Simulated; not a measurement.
# Tb4Ge8Pt4, r2SCAN: a self-consistent calculation at fixed positions

Program: an electronic-structure code (development build), plane waves with its own PAW datasets. The cell is a slab in vacuum. It was generated, and needn't be a real material.

## Input

Lengths are in Å, energies in eV and positions fractional. Keys for the starting density, mixing and convergence are left out.

```yaml
crystal:
  lattice:
    - [8.688972, 0.0, 0.0]
    - [4.352775, -10.333977, 0.0]
    - [0.0, 0.0, 19.90849414]
  atoms:
    - { symbol: Tb, position: [0.215861, 0.557553, 0.5152764] }
    - { symbol: Tb, position: [0.585933, 0.794907, 0.56053784] }
    - { symbol: Ge, position: [0.836588, 0.255979, 0.48473313] }
    - { symbol: Ge, position: [0.93223, 0.06272, 0.56468568] }
    - { symbol: Ge, position: [0.941824, 0.783324, 0.54631489] }
    - { symbol: Ge, position: [0.593688, 0.558979, 0.50992127] }
    - { symbol: Ge, position: [0.863534, 0.555682, 0.50895867] }
    - { symbol: Ge, position: [0.268438, 0.804899, 0.53547423] }
    - { symbol: Ge, position: [0.366355, 0.260048, 0.50233985] }
    - { symbol: Ge, position: [0.459745, 0.071693, 0.57304656] }
    - { symbol: Tb, position: [0.25229, 0.050256, 0.4533137] }
    - { symbol: Tb, position: [0.749825, 0.034214, 0.4619786] }
    - { symbol: Pt, position: [0.043651, 0.367194, 0.46616967] }
    - { symbol: Pt, position: [0.371864, 0.741842, 0.42695344] }
    - { symbol: Pt, position: [0.898986, 0.725155, 0.43601027] }
    - { symbol: Pt, position: [0.565715, 0.366217, 0.44406127] }
kpoints:
  mp_grid: { grid: [3, 2, 1], shift: [0.0, 0.0, 0.0] }
magnetization:
  spin_polarized: false
scf:
  occupations: { method: fermi_dirac }
hamiltonian:
  pseudopotentials: { kind: paw }
  xc: r2scan
efield:
  axis: 3
  dipole_correction: true
  amplitude: 0.294
basis:
  ecutwfc: 500
```

## Result

- Free energy: -124370.9826 eV per cell, -7773.1864 eV per atom (its zero depends on the PAW datasets)
- Energy extrapolated to zero smearing: -124370.5532 eV per cell
- Valence electrons: 260
- k-points at the start of the run: 4
- Spin: not polarised

Electrons near each atom are the smooth valence density's integral over a sphere (radii in Å: Tb 1.40, Ge 1.40, Pt 1.40). The spheres may overlap, only waves up to 11 Å⁻¹ are summed, and the values aren't ionic charges.

| Atom | Electrons |
|---|---|
| Tb 1 | 16.76 |
| Tb 2 | 16.83 |
| Ge 3 | 13.02 |
| Ge 4 | 12.74 |
| Ge 5 | 12.98 |
| Ge 6 | 12.96 |
| Ge 7 | 13.35 |
| Ge 8 | 12.99 |
| Ge 9 | 12.89 |
| Ge 10 | 12.84 |
| Tb 11 | 16.70 |
| Tb 12 | 16.80 |
| Pt 13 | 17.05 |
| Pt 14 | 16.91 |
| Pt 15 | 16.99 |
| Pt 16 | 16.93 |

Long-wave Fourier components of the smooth valence density, as its integral over the cell times exp(-iG·r), in electrons:

| h k l | d, Å | Re | Im |
|---|---|---|---|
| 0 0 1 | 19.909 | -246 | -6.80 |
| 0 1 0 | 10.334 | 1.43 | 20.0 |
| 0 0 2 | 9.954 | 206 | 12.0 |
| 0 1 1 | 9.172 | -4.48 | -7.14 |
| 0 1 -1 | 9.172 | 6.87 | -27.0 |
| 1 1 0 | 8.012 | -2.38 | -0.12 |
| 1 0 0 | 8.008 | -2.95 | 4.55 |
| 1 1 1 | 7.433 | 1.05 | -6.81 |
| 1 1 -1 | 7.433 | 3.60 | 6.52 |
| 1 0 1 | 7.429 | -0.18 | -6.23 |
| 1 0 -1 | 7.429 | 2.96 | -2.39 |
| 0 1 2 | 7.169 | 3.92 | -7.58 |
| 0 1 -2 | 7.169 | -20.6 | 26.0 |
| 0 0 3 | 6.636 | -152 | -14.8 |

This state isn't known to be the ground state.
